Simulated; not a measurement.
# H4K2O2, PBE: a self-consistent calculation at fixed positions

Program: an electronic-structure code (development build), plane waves with its own PAW datasets. The cell is a known structure type with other elements put in, at an estimated volume. It was generated, and needn't be a real material.

## Input

Lengths are in Å, energies in eV and positions fractional. Keys for the starting density, mixing and convergence are left out.

```yaml
crystal:
  lattice:
    - [4.617341, 0.0, 0.0]
    - [0.0, 3.93068, 0.0]
    - [-0.633168, 0.0, 6.23345]
  atoms:
    - { symbol: H, position: [0.29, 0.04, 0.88] }
    - { symbol: H, position: [0.71, 0.54, 0.12] }
    - { symbol: H, position: [0.71, 0.96, 0.12] }
    - { symbol: H, position: [0.29, 0.46, 0.88] }
    - { symbol: K, position: [0.228, 0.25, 0.295] }
    - { symbol: K, position: [0.772, 0.75, 0.705] }
    - { symbol: O, position: [0.289, 0.25, 0.778] }
    - { symbol: O, position: [0.711, 0.75, 0.222] }
kpoints:
  mp_grid: { grid: [4, 5, 3], shift: [0.0, 0.5, 0.5] }
magnetization:
  spin_polarized: false
scf:
  occupations: { method: fermi_dirac }
  lower_state_search: "off"
hamiltonian:
  pseudopotentials: { kind: paw }
  xc: pbe
basis:
  ecutwfc: 420
```

## Result

- Free energy: -4273.6513 eV per cell, -534.2064 eV per atom (its zero depends on the PAW datasets)
- Energy extrapolated to zero smearing: -4273.6236 eV per cell
- Valence electrons: 34
- k-points at the start of the run: 21
- Spin: not polarised

Electrons near each atom are the smooth valence density's integral over a sphere (radii in Å: H 0.66, K 1.40, O 0.95). The spheres may overlap, only waves up to 11 Å⁻¹ are summed, and the values aren't ionic charges.

| Atom | Electrons |
|---|---|
| H 1 | 0.89 |
| H 2 | 0.89 |
| H 3 | 0.89 |
| H 4 | 0.89 |
| K 5 | 7.85 |
| K 6 | 7.85 |
| O 7 | 5.85 |
| O 8 | 5.85 |

Long-wave Fourier components of the smooth valence density, as its integral over the cell times exp(-iG·r), in electrons:

| h k l | d, Å | Re | Im |
|---|---|---|---|
| 0 0 1 | 6.234 | 0.37 | 0.00 |
| 1 0 0 | 4.594 | -1.48 | 0.00 |
| 1 0 -1 | 3.890 | -1.29 | 0.00 |
| 1 0 1 | 3.531 | -1.17 | 0.00 |
| 0 1 1 | 3.325 | -0.73 | 0.00 |
| 0 1 -1 | 3.325 | 0.73 | 0.00 |
| 0 0 2 | 3.117 | -17.3 | 0.00 |
| 1 1 0 | 2.987 | -19.1 | 0.00 |
| 1 -1 0 | 2.987 | 19.1 | 0.00 |
| 1 1 -1 | 2.765 | 4.29 | 0.00 |
| 1 -1 -1 | 2.765 | -4.29 | 0.00 |
| 1 0 -2 | 2.709 | -8.67 | 0.00 |
| 1 1 1 | 2.627 | -2.30 | 0.00 |
| 1 -1 1 | 2.627 | 2.30 | 0.00 |

This state isn't known to be the ground state.
